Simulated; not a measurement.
# K3GaF6, r2SCAN: a self-consistent calculation at fixed positions

Program: an electronic-structure code (development build), plane waves with its own PAW datasets. The cell is strained, with displaced atoms. It was generated, and needn't be a real material.

## Input

Lengths are in Å, energies in eV and positions fractional. Keys for the starting density, mixing and convergence are left out.

```yaml
crystal:
  lattice:
    - [-0.00456, 4.268813, 4.227856]
    - [4.270436, -0.012017, 4.235313]
    - [4.286481, 4.292315, -0.028062]
  atoms:
    - { symbol: K, position: [0.244364, 0.272444, 0.215808] }
    - { symbol: K, position: [0.766297, 0.767976, 0.751624] }
    - { symbol: K, position: [0.980799, 0.010891, 0.024942] }
    - { symbol: Ga, position: [0.491648, 0.50587, 0.508668] }
    - { symbol: F, position: [0.676835, 0.312772, 0.311275] }
    - { symbol: F, position: [0.327286, 0.715402, 0.282667] }
    - { symbol: F, position: [0.304175, 0.681821, 0.734271] }
    - { symbol: F, position: [0.684287, 0.329081, 0.698731] }
    - { symbol: F, position: [0.31041, 0.259156, 0.729726] }
    - { symbol: F, position: [0.705605, 0.697355, 0.30357] }
kpoints:
  mp_grid: { grid: [4, 4, 4], shift: [0.0, 0.5, 0.5] }
magnetization:
  spin_polarized: false
scf:
  occupations: { method: fermi_dirac }
  lower_state_search: "off"
hamiltonian:
  pseudopotentials: { kind: paw }
  xc: r2scan
basis:
  ecutwfc: 500
```

## Result

- Free energy: -13285.9691 eV per cell, -1328.5969 eV per atom (its zero depends on the PAW datasets)
- Energy extrapolated to zero smearing: -13285.9691 eV per cell
- Valence electrons: 82
- k-points at the start of the run: 32
- Spin: not polarised

Electrons near each atom are the smooth valence density's integral over a sphere (radii in Å: K 1.40, Ga 1.40, F 0.96). The spheres may overlap, only waves up to 11 Å⁻¹ are summed, and the values aren't ionic charges.

| Atom | Electrons |
|---|---|
| K 1 | 7.80 |
| K 2 | 7.81 |
| K 3 | 7.91 |
| Ga 4 | 16.59 |
| F 5 | 6.89 |
| F 6 | 6.87 |
| F 7 | 6.85 |
| F 8 | 6.91 |
| F 9 | 6.80 |
| F 10 | 6.86 |

Long-wave Fourier components of the smooth valence density, as its integral over the cell times exp(-iG·r), in electrons:

| h k l | d, Å | Re | Im |
|---|---|---|---|
| 0 0 1 | 4.958 | -11.9 | 0.24 |
| 0 1 0 | 4.933 | -16.3 | 0.14 |
| 1 0 0 | 4.921 | -18.0 | 0.36 |
| 1 1 1 | 4.914 | -17.7 | 0.67 |
| 1 0 1 | 4.286 | 19.6 | -4.37 |
| 0 1 1 | 4.281 | 19.1 | -1.42 |
| 1 1 0 | 4.245 | 18.2 | 0.35 |
| 1 1 2 | 3.033 | 16.0 | -0.51 |
| 0 1 -1 | 3.029 | 16.0 | -0.57 |
| 1 -1 0 | 3.025 | 19.5 | -0.50 |
| 1 0 -1 | 3.022 | 16.6 | -2.39 |
| 1 2 1 | 3.007 | 16.0 | -6.98 |
| 2 1 1 | 3.004 | 18.1 | 1.06 |
| 1 0 2 | 2.591 | -0.23 | 0.40 |

This state isn't known to be the ground state.
